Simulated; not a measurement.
# AuSe, r2SCAN: a self-consistent calculation at fixed positions

Program: an electronic-structure code (development build), plane waves with its own PAW datasets. The cell is a known structure type with other elements put in, then strained and with its atoms displaced. It was generated, and needn't be a real material.

## Input

Lengths are in Å, energies in eV and positions fractional. Keys for the starting density, mixing and convergence are left out.

```yaml
crystal:
  lattice:
    - [0.045544, 2.859202, 2.809588]
    - [2.819451, -0.048829, 2.903962]
    - [2.727349, 2.861472, 0.043273]
  atoms:
    - { symbol: Au, position: [0.007943, 0.029348, 0.910456] }
    - { symbol: Se, position: [0.228231, 0.263032, 0.27914] }
kpoints:
  mp_grid: { grid: [6, 5, 6], shift: [0.0, 0.5, 0.5] }
magnetization:
  spin_polarized: false
scf:
  occupations: { method: gaussian, width: 0.0438 }
  lower_state_search: "off"
hamiltonian:
  pseudopotentials: { kind: paw }
  xc: r2scan
basis:
  ecutwfc: 500
```

## Result

- Free energy: -18639.8533 eV per cell, -9319.9266 eV per atom (its zero depends on the PAW datasets)
- Energy extrapolated to zero smearing: -18639.8528 eV per cell
- Valence electrons: 35
- k-points at the start of the run: 90
- Spin: not polarised

Electrons near each atom are the smooth valence density's integral over a sphere (radii in Å: Au 1.40, Se 1.40). The spheres may overlap, only waves up to 11 Å⁻¹ are summed, and the values aren't ionic charges.

| Atom | Electrons |
|---|---|
| Au 1 | 18.35 |
| Se 2 | 15.79 |

Long-wave Fourier components of the smooth valence density, as the integral over the cell of the density times exp(-iG·r), in electrons:

| h k l | d, Å | Re | Im |
|---|---|---|---|
| 0 1 0 | 3.350 | 11.6 | -13.9 |
| 1 1 1 | 3.275 | 13.3 | 15.4 |
| 0 0 1 | 3.204 | 8.39 | -4.42 |
| 1 0 0 | 3.202 | 13.9 | -11.8 |
| 1 0 1 | 2.884 | -0.75 | 6.08 |
| 1 1 0 | 2.832 | 0.35 | -3.20 |
| 0 1 1 | 2.748 | 0.11 | 6.69 |
| 0 1 -1 | 2.038 | 13.2 | -4.24 |
| 1 2 1 | 2.022 | 14.8 | -0.62 |
| 1 -1 0 | 2.005 | 14.6 | 2.66 |
| 2 1 1 | 2.004 | 14.6 | 2.02 |
| 1 1 2 | 1.974 | 11.6 | 3.09 |
| 1 0 -1 | 1.925 | 12.5 | -1.51 |
| 1 -1 1 | 1.753 | 4.41 | -3.17 |

This state isn't known to be the ground state.
